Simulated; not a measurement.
# Si2S2, PBE: a self-consistent calculation at fixed positions

Program: an electronic-structure code (development build), plane waves with its own PAW datasets. The cell is a known structure type with other elements put in, at an estimated volume. It was generated, and needn't be a real material.

## Input

Lengths are in Å, energies in eV and positions fractional. Keys for the starting density, mixing and convergence are left out.

```yaml
crystal:
  lattice:
    - [1.92803, 3.339444, 0.0]
    - [-1.92803, 3.339444, 0.0]
    - [0.0, 0.0, 6.158471]
  atoms:
    - { symbol: Si, position: [0.3333, 0.3334, 0.0] }
    - { symbol: Si, position: [0.6666, 0.6667, 0.5] }
    - { symbol: S, position: [0.3333, 0.3334, 0.3813] }
    - { symbol: S, position: [0.6666, 0.6667, 0.8813] }
kpoints:
  mp_grid: { grid: [5, 5, 3], shift: [0.0, 0.0, 0.0] }
magnetization:
  spin_polarized: false
scf:
  occupations: { method: fermi_dirac }
  lower_state_search: "off"
hamiltonian:
  pseudopotentials: { kind: paw }
  xc: pbe
basis:
  ecutwfc: 420
```

## Result

- Free energy: -3073.5313 eV per cell, -768.3828 eV per atom (its zero depends on the PAW datasets)
- Energy extrapolated to zero smearing: -3073.5012 eV per cell
- Valence electrons: 20
- k-points at the start of the run: 18
- Spin: not polarised

Electrons near each atom are the smooth valence density's integral over a sphere (radii in Å: Si 1.40, S 1.32). The spheres may overlap, only waves up to 11 Å⁻¹ are summed, and the values aren't ionic charges.

| Atom | Electrons |
|---|---|
| Si 1 | 3.35 |
| Si 2 | 3.35 |
| S 3 | 5.49 |
| S 4 | 5.49 |

Long-wave Fourier components of the smooth valence density, as the integral over the cell of the density times exp(-iG·r), in electrons:

| h k l | d, Å | Re | Im |
|---|---|---|---|
| 1 0 0 | 3.339 | -4.37 | 0.00 |
| 0 1 0 | 3.339 | -4.37 | 0.00 |
| 1 1 0 | 3.339 | -4.37 | 0.00 |
| 0 0 2 | 3.079 | 2.59 | 5.41 |
| 1 0 1 | 2.936 | -2.95 | 1.52 |
| 1 0 -1 | 2.936 | 2.95 | 1.53 |
| 0 1 1 | 2.936 | -2.95 | 1.53 |
| 0 1 -1 | 2.936 | 2.95 | 1.52 |
| 1 1 1 | 2.936 | 2.95 | -1.52 |
| 1 1 -1 | 2.936 | -2.95 | -1.52 |
| 0 1 2 | 2.264 | -0.44 | -1.32 |
| 0 1 -2 | 2.264 | -0.43 | 1.32 |
| 1 0 2 | 2.264 | -0.43 | -1.32 |
| 1 0 -2 | 2.264 | -0.44 | 1.32 |

This state isn't known to be the ground state.
